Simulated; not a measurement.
# O6Ti2Cl2Sn2, r2SCAN: a self-consistent calculation at fixed positions

Program: an electronic-structure code (development build), plane waves with its own PAW datasets. The cell is disordered. It was generated, and needn't be a real material.

## Input

Lengths are in Å, energies in eV and positions fractional. Keys for the starting density, mixing and convergence are left out.

```yaml
crystal:
  lattice:
    - [6.56789, 0.256798, -0.675359]
    - [0.27971, 5.57112, -0.071818]
    - [0.726274, 0.942743, 4.960634]
  atoms:
    - { symbol: O, position: [0.687221, 0.258066, 0.04361] }
    - { symbol: O, position: [0.406447, 0.035078, 0.545075] }
    - { symbol: Ti, position: [0.499385, 0.762258, 0.072143] }
    - { symbol: Ti, position: [0.827846, 0.800926, 0.554521] }
    - { symbol: O, position: [0.878322, 0.605674, 0.075299] }
    - { symbol: O, position: [0.168672, 0.583783, 0.980114] }
    - { symbol: Cl, position: [0.142356, 0.969077, 0.810031] }
    - { symbol: Cl, position: [0.125616, 0.402839, 0.644742] }
    - { symbol: Sn, position: [0.529608, 0.412687, 0.614944] }
    - { symbol: Sn, position: [0.050638, 0.205831, 0.219771] }
    - { symbol: O, position: [0.841444, 0.95752, 0.000622] }
    - { symbol: O, position: [0.396743, 0.24491, 0.054527] }
kpoints:
  mp_grid: { grid: [3, 4, 4], shift: [0.5, 0.5, 0.0] }
magnetization:
  spin_polarized: false
scf:
  occupations: { method: fermi_dirac }
  lower_state_search: "off"
hamiltonian:
  pseudopotentials: { kind: paw }
  xc: r2scan
basis:
  ecutwfc: 500
```

## Result

- Free energy: -22644.9860 eV per cell, -1887.0822 eV per atom (its zero depends on the PAW datasets)
- Energy extrapolated to zero smearing: -22644.8076 eV per cell
- Valence electrons: 102
- k-points at the start of the run: 24
- Spin: not polarised

Electrons near each atom are the smooth valence density's integral over a sphere (radii in Å: O 0.95, Ti 1.40, Cl 1.28, Sn 1.40). The spheres may overlap, only waves up to 11 Å⁻¹ are summed, and the values aren't ionic charges.

| Atom | Electrons |
|---|---|
| O 1 | 5.37 |
| O 2 | 5.42 |
| Ti 3 | 10.23 |
| Ti 4 | 10.31 |
| O 5 | 5.42 |
| O 6 | 5.45 |
| Cl 7 | 6.27 |
| Cl 8 | 6.34 |
| Sn 9 | 11.98 |
| Sn 10 | 12.02 |
| O 11 | 5.42 |
| O 12 | 5.43 |

Long-wave Fourier components of the smooth valence density, as its integral over the cell times exp(-iG·r), in electrons:

| h k l | d, Å | Re | Im |
|---|---|---|---|
| 1 0 0 | 6.577 | 0.56 | 1.01 |
| 0 1 0 | 5.470 | -0.44 | -4.50 |
| 0 0 1 | 5.016 | 12.6 | 1.14 |
| 1 1 0 | 4.387 | -5.64 | 2.04 |
| 0 1 1 | 4.070 | -4.42 | -1.63 |
| 1 0 1 | 4.055 | 5.77 | -7.04 |
| 1 -1 0 | 4.044 | 15.7 | 0.10 |
| 1 0 -1 | 3.925 | 1.00 | 4.78 |
| 1 1 1 | 3.607 | -8.19 | 2.20 |
| 0 1 -1 | 3.410 | 5.42 | 5.15 |
| 1 -1 -1 | 3.331 | -21.7 | 6.68 |
| 2 0 0 | 3.288 | 13.2 | 0.77 |
| 1 1 -1 | 3.063 | 16.3 | -6.14 |
| 1 -1 1 | 2.993 | 1.17 | 10.9 |

This state isn't known to be the ground state.
